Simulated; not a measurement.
# Mn2F7ZnAg, a composed functional: a self-consistent calculation at fixed positions

Program: an electronic-structure code (development build), plane waves with its own PAW datasets. The cell is a stack of two films. It was generated, and needn't be a real material.

## Input

Lengths are in Å, energies in eV and positions fractional. Keys for the starting density, mixing and convergence are left out.

```yaml
crystal:
  lattice:
    - [4.435967, 0.103879, 0.073726]
    - [0.085346, 3.776766, 0.011229]
    - [0.157026, 0.02911, 9.470412]
  atoms:
    - { symbol: Mn, position: [0.248098, 0.129592, 0.216511], spin: 4.5 }
    - { symbol: Mn, position: [0.754222, 0.641274, 0.47924], spin: -4.5 }
    - { symbol: F, position: [0.546326, 0.148777, 0.378877] }
    - { symbol: F, position: [0.053601, 0.646356, 0.318559] }
    - { symbol: F, position: [0.949355, 0.135342, 0.056654] }
    - { symbol: F, position: [0.439387, 0.645218, 0.112527] }
    - { symbol: Zn, position: [0.967733, 0.706342, 0.878102] }
    - { symbol: Ag, position: [0.464108, 0.210569, 0.678942] }
    - { symbol: F, position: [0.973913, 0.212653, 0.877966] }
    - { symbol: F, position: [0.961597, 0.699492, 0.679095] }
    - { symbol: F, position: [0.467699, 0.709435, 0.881338] }
kpoints:
  mp_grid: { grid: [4, 5, 2], shift: [0.5, 0.5, 0.0] }
magnetization:
  spin_polarized: true
scf:
  occupations: { method: fermi_dirac }
hamiltonian:
  pseudopotentials: { kind: paw }
  xc: { exchange: { pbe: 0.77, slater: 0.23 }, correlation: pbesol }
basis:
  ecutwfc: 420
```

## Result

- Free energy: -24251.7527 eV per cell, -2204.7048 eV per atom (its zero depends on the PAW datasets)
- Energy extrapolated to zero smearing: -24251.7070 eV per cell
- Valence electrons: 110
- k-points at the start of the run: 20
- Spin: collinear
- Total spin moment of the cell: about -0.5 μB

Electrons near each atom are the smooth valence density's integral over a sphere (radii in Å: Mn 1.40, F 0.96, Zn 1.40, Ag 1.40). The spheres may overlap, only waves up to 11 Å⁻¹ are summed, and the values aren't ionic charges. The spin moments are the program's own, from other spheres that don't overlap.

| Atom | Electrons | Spin moment, μB |
|---|---|---|
| Mn 1 | 13.84 | 3.86 |
| Mn 2 | 13.88 | -3.90 |
| F 3 | 6.66 | -0.03 |
| F 4 | 6.68 | -0.03 |
| F 5 | 6.65 | -0.10 |
| F 6 | 6.62 | 0.05 |
| Zn 7 | 11.73 | 0.00 |
| Ag 8 | 17.74 | -0.03 |
| F 9 | 6.76 | -0.10 |
| F 10 | 6.68 | -0.04 |
| F 11 | 6.62 | 0.00 |

Long-wave Fourier components of the smooth valence density, as its integral over the cell times exp(-iG·r), in electrons:

| h k l | d, Å | Re | Im |
|---|---|---|---|
| 0 0 1 | 9.466 | 0.26 | 6.26 |
| 0 0 2 | 4.733 | -10.1 | 4.10 |
| 1 0 0 | 4.431 | 0.96 | -0.81 |
| 1 0 1 | 4.065 | 2.06 | -13.5 |
| 1 0 -1 | 3.963 | 23.7 | -11.6 |
| 0 1 0 | 3.774 | -0.23 | 1.47 |
| 0 1 1 | 3.511 | 2.83 | -4.58 |
| 0 1 -1 | 3.499 | 8.85 | 5.44 |
| 1 0 2 | 3.289 | -6.72 | 38.3 |
| 1 0 -2 | 3.183 | 15.0 | 8.59 |
| 0 0 3 | 3.155 | -2.00 | 2.80 |
| 0 1 2 | 2.958 | -24.9 | 7.53 |
| 0 1 -2 | 2.944 | 6.68 | 20.0 |
| 1 1 0 | 2.940 | -17.3 | 4.71 |

This state isn't known to be the ground state.
